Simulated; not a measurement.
# Si4Tb2Co2, a composed functional: a self-consistent calculation at fixed positions

Program: an electronic-structure code (development build), plane waves with its own PAW datasets. The cell matches entry 1541017 of the Crystallography Open Database, at 1.040 times its volume per atom.

## Input

Lengths are in Å, energies in eV and positions fractional. Keys for the starting density, mixing and convergence are left out.

```yaml
crystal:
  lattice:
    - [4.094322, 0.0, 0.0]
    - [2.047161, -8.248423, 0.0]
    - [0.0, 0.0, -4.024412]
  atoms:
    - { symbol: Si, position: [0.2638, 0.4724, 0.25] }
    - { symbol: Si, position: [0.7362, 0.5276, 0.75] }
    - { symbol: Tb, position: [0.1117, 0.7766, 0.75] }
    - { symbol: Tb, position: [0.8883, 0.2234, 0.25] }
    - { symbol: Si, position: [0.4456, 0.1088, 0.75] }
    - { symbol: Si, position: [0.5544, 0.8912, 0.25] }
    - { symbol: Co, position: [0.6827, 0.6346, 0.25] }
    - { symbol: Co, position: [0.3173, 0.3654, 0.75] }
kpoints:
  mp_grid: { grid: [5, 3, 5], shift: [0.5, 0.5, 0.5] }
magnetization:
  spin_polarized: false
scf:
  occupations: { method: methfessel_paxton, width: 0.0213 }
hamiltonian:
  pseudopotentials: { kind: paw }
  xc: { exchange: r2scan, correlation: pbesol }
basis:
  ecutwfc: 500
```

## Result

- Free energy: -32766.6685 eV per cell, -4095.8336 eV per atom (its zero depends on the PAW datasets)
- Energy extrapolated to zero smearing: -32766.6684 eV per cell
- Valence electrons: 88
- k-points at the start of the run: 24
- Spin: not polarised

Electrons near each atom are the smooth valence density's integral over a sphere (radii in Å: Si 1.40, Tb 1.40, Co 1.39). The spheres may overlap, only waves up to 11 Å⁻¹ are summed, and the values aren't ionic charges.

| Atom | Electrons |
|---|---|
| Si 1 | 3.80 |
| Si 2 | 3.80 |
| Tb 3 | 16.80 |
| Tb 4 | 16.80 |
| Si 5 | 3.53 |
| Si 6 | 3.53 |
| Co 7 | 17.42 |
| Co 8 | 17.42 |

Long-wave Fourier components of the smooth valence density, as its integral over the cell times exp(-iG·r), in electrons:

| h k l | d, Å | Re | Im |
|---|---|---|---|
| 0 1 0 | 8.248 | -17.2 | 0.00 |
| 0 2 0 | 4.124 | -25.6 | 0.00 |
| 1 0 0 | 3.974 | 5.41 | 0.00 |
| 1 1 0 | 3.974 | 5.40 | 0.00 |
| 0 1 1 | 3.617 | -3.57 | 0.00 |
| 0 1 -1 | 3.617 | 3.57 | 0.00 |
| 1 2 0 | 3.284 | 12.1 | 0.00 |
| 1 -1 0 | 3.284 | 12.1 | 0.00 |
| 0 2 1 | 2.880 | -29.3 | 0.00 |
| 0 2 -1 | 2.880 | 29.3 | 0.00 |
| 1 0 1 | 2.828 | 35.4 | 0.00 |
| 1 0 -1 | 2.828 | -35.4 | 0.00 |
| 1 1 1 | 2.828 | -35.4 | 0.00 |
| 1 1 -1 | 2.828 | 35.4 | 0.00 |

This state isn't known to be the ground state.
